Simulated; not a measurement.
# BeP, PBE: a self-consistent calculation at fixed positions

Program: an electronic-structure code (development build), plane waves with its own PAW datasets. The system is an isolated atom, molecule or cluster in a periodic box.

## Input

Lengths are in Å, energies in eV and positions fractional. Keys for the starting density, mixing and convergence are left out.

```yaml
crystal:
  lattice:
    - [11.037314, 0.0, 0.0]
    - [0.0, 9.292448, 0.0]
    - [0.0, 0.0, 9.54798]
  atoms:
    - { symbol: Be, position: [0.408443446, 0.507566987, 0.481277146], spin: 0.5 }
    - { symbol: P, position: [0.591556554, 0.492433013, 0.518722854], spin: 0.5 }
kpoints:
  mp_grid: { grid: [1, 1, 1], shift: [0.0, 0.0, 0.0] }
magnetization:
  spin_polarized: true
scf:
  occupations: { method: fermi_dirac, width: 0.0673 }
hamiltonian:
  pseudopotentials: { kind: paw }
  xc: pbe
basis:
  ecutwfc: 420
```

## Result

- Free energy: -842.9852 eV per cell, -421.4926 eV per atom (its zero depends on the PAW datasets)
- Energy extrapolated to zero smearing: -842.9490 eV per cell
- Valence electrons: 7
- k-points at the start of the run: 1
- Spin: collinear
- Total spin moment of the cell: about 2.6 μB

Electrons near each atom are the smooth valence density's integral over a sphere (radii in Å: Be 1.31, P 1.39). The spheres may overlap, only waves up to 11 Å⁻¹ are summed, and the values aren't ionic charges. The spin moments are the program's own, from other spheres that don't overlap.

| Atom | Electrons | Spin moment, μB |
|---|---|---|
| Be 1 | 1.45 | 0.21 |
| P 2 | 4.04 | 0.54 |

Long-wave Fourier components of the smooth valence density, as its integral over the cell times exp(-iG·r), in electrons:

| h k l | d, Å | Re | Im |
|---|---|---|---|
| 1 0 0 | 11.037 | -5.32 | 1.65 |
| 0 0 1 | 9.548 | -6.18 | 0.34 |
| 0 1 0 | 9.292 | -6.18 | -0.14 |
| 1 0 1 | 7.221 | 4.33 | -1.77 |
| 1 0 -1 | 7.221 | 5.09 | -1.22 |
| 1 1 0 | 7.109 | 4.86 | -1.38 |
| 1 -1 0 | 7.109 | 4.56 | -1.61 |
| 0 1 1 | 6.659 | 5.50 | -0.19 |
| 0 1 -1 | 6.659 | 5.43 | 0.44 |
| 1 1 1 | 5.702 | -4.01 | 1.51 |
| 1 1 -1 | 5.702 | -4.63 | 1.00 |
| 1 -1 1 | 5.702 | -3.69 | 1.70 |
| 1 -1 -1 | 5.702 | -4.41 | 1.21 |
| 2 0 0 | 5.519 | 1.99 | -2.28 |

This state isn't known to be the ground state.
